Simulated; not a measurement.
# Se8Ga4, r2SCAN: a self-consistent calculation at fixed positions

Program: an electronic-structure code (development build), plane waves with its own PAW datasets. The cell is a known structure type with other elements put in, at an estimated volume. It was generated, and needn't be a real material.

## Input

Lengths are in Å, energies in eV and positions fractional. Keys for the starting density, mixing and convergence are left out.

```yaml
crystal:
  lattice:
    - [6.742122, 0.0, 0.0]
    - [-3.207086, 5.800062, 0.0]
    - [-0.214511, -2.103148, 6.414793]
  atoms:
    - { symbol: Se, position: [0.36, 0.4875, 0.2228] }
    - { symbol: Se, position: [0.64, 0.5125, 0.7772] }
    - { symbol: Ga, position: [0.302, 0.3038, 0.4937] }
    - { symbol: Ga, position: [0.698, 0.6962, 0.5063] }
    - { symbol: Se, position: [0.362, 0.983, 0.222] }
    - { symbol: Se, position: [0.638, 0.017, 0.778] }
    - { symbol: Se, position: [0.1221, 0.9893, 0.7089] }
    - { symbol: Se, position: [0.8779, 0.0107, 0.2911] }
    - { symbol: Se, position: [0.1221, 0.4893, 0.7089] }
    - { symbol: Se, position: [0.8779, 0.5107, 0.2911] }
    - { symbol: Ga, position: [0.3027, 0.7474, 0.4943] }
    - { symbol: Ga, position: [0.6973, 0.2526, 0.5057] }
kpoints:
  mp_grid: { grid: [3, 3, 3], shift: [0.0, 0.5, 0.0] }
magnetization:
  spin_polarized: false
scf:
  occupations: { method: gaussian, width: 0.1521 }
  lower_state_search: "off"
hamiltonian:
  pseudopotentials: { kind: paw }
  xc: r2scan
basis:
  ecutwfc: 500
```

## Result

- Free energy: -58985.9261 eV per cell, -4915.4938 eV per atom (its zero depends on the PAW datasets)
- Energy extrapolated to zero smearing: -58985.8927 eV per cell
- Valence electrons: 180
- k-points at the start of the run: 14
- Spin: not polarised

Electrons near each atom are the smooth valence density's integral over a sphere (radii in Å: Se 1.40, Ga 1.40). The spheres may overlap, only waves up to 11 Å⁻¹ are summed, and the values aren't ionic charges.

| Atom | Electrons |
|---|---|
| Se 1 | 15.12 |
| Se 2 | 15.12 |
| Ga 3 | 12.33 |
| Ga 4 | 12.33 |
| Se 5 | 14.97 |
| Se 6 | 14.97 |
| Se 7 | 14.92 |
| Se 8 | 14.92 |
| Se 9 | 15.09 |
| Se 10 | 15.09 |
| Ga 11 | 12.31 |
| Ga 12 | 12.31 |

Long-wave Fourier components of the smooth valence density, as its integral over the cell times exp(-iG·r), in electrons:

| h k l | d, Å | Re | Im |
|---|---|---|---|
| 0 0 1 | 6.415 | -51.6 | 0.00 |
| 1 0 0 | 5.799 | -10.4 | 0.00 |
| 1 -1 0 | 5.700 | 0.54 | 0.00 |
| 0 1 0 | 5.511 | -7.89 | 0.00 |
| 0 1 -1 | 5.025 | 7.15 | 0.00 |
| 1 0 -1 | 4.761 | 4.23 | 0.00 |
| 1 -1 1 | 4.594 | -0.47 | 0.00 |
| 1 -1 -1 | 3.991 | -2.39 | 0.00 |
| 1 0 1 | 3.954 | -7.26 | 0.00 |
| 0 1 1 | 3.655 | 7.72 | 0.00 |
| 2 -1 0 | 3.369 | 7.37 | 0.00 |
| 1 1 -1 | 3.310 | -3.14 | 0.00 |
| 1 1 0 | 3.252 | 3.36 | 0.00 |
| 0 1 -2 | 3.247 | -6.58 | 0.00 |

This state isn't known to be the ground state.
